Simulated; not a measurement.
# Cl2N2Zr2, Hartree-Fock: a self-consistent calculation at fixed positions

Program: an electronic-structure code (development build), plane waves with its own PAW datasets. The cell matches entry 1521250 of the Crystallography Open Database, at 0.998 times its volume per atom.

## Input

Lengths are in Å, energies in eV and positions fractional. Keys for the starting density, mixing and convergence are left out.

```yaml
crystal:
  lattice:
    - [1.800944, 3.119325, 0.0]
    - [-1.800944, 3.119325, 0.0]
    - [0.0, -2.07955, 9.218861]
  atoms:
    - { symbol: Cl, position: [0.3868, 0.3868, 0.1604] }
    - { symbol: Cl, position: [0.6132, 0.6132, 0.8396] }
    - { symbol: "N", position: [0.2039, 0.2039, 0.6117] }
    - { symbol: "N", position: [0.7961, 0.7961, 0.3883] }
    - { symbol: Zr, position: [0.1194, 0.1194, 0.3582] }
    - { symbol: Zr, position: [0.8806, 0.8806, 0.6418] }
kpoints:
  mp_grid: { grid: [4, 4, 1], shift: [0, 0, 0] }
magnetization:
  spin_polarized: false
scf:
  occupations: { method: fermi_dirac }
hamiltonian:
  pseudopotentials: { kind: paw }
  xc: hf
basis:
  ecutwfc: 420
```

## Result

The hybrid ran on the mesh above. Its free energy and density were then corrected to a 6×6×2 mesh, by adding the change that a PBE run showed between the two meshes.

- Free energy: -11170.7971 eV per cell, -1861.7995 eV per atom (its zero depends on the PAW datasets)
- Valence electrons: 48
- k-points at the start of the run: 7
- Spin: not polarised

Electrons near each atom are the smooth valence density's integral over a sphere (radii in Å: Cl 1.28, N 1.02, Zr 1.40). The spheres may overlap, only waves up to 11 Å⁻¹ are summed, and the values aren't ionic charges.

| Atom | Electrons |
|---|---|
| Cl 1 | 6.34 |
| Cl 2 | 6.34 |
| N 3 | 5.24 |
| N 4 | 5.24 |
| Zr 5 | 10.01 |
| Zr 6 | 10.01 |

Long-wave Fourier components of the smooth valence density, as its integral over the cell times exp(-iG·r), in electrons:

| h k l | d, Å | Re | Im |
|---|---|---|---|
| 0 0 1 | 9.219 | -14.0 | 0.00 |
| 0 0 2 | 4.609 | -6.45 | 0.00 |
| 0 1 0 | 3.100 | 5.22 | 0.00 |
| 1 0 0 | 3.100 | 5.22 | 0.00 |
| 1 1 -1 | 3.100 | 5.22 | 0.00 |
| 0 0 3 | 3.073 | 6.99 | 0.00 |
| 1 0 -1 | 3.043 | -4.39 | 0.00 |
| 0 1 -1 | 3.043 | -4.39 | 0.00 |
| 1 1 0 | 3.043 | -4.39 | 0.00 |
| 0 1 1 | 2.843 | -14.1 | 0.00 |
| 1 0 1 | 2.843 | -14.1 | 0.00 |
| 1 1 -2 | 2.843 | -14.1 | 0.00 |
| 1 0 -2 | 2.717 | 4.00 | 0.00 |
| 0 1 -2 | 2.717 | 4.00 | 0.00 |

This state isn't known to be the ground state.
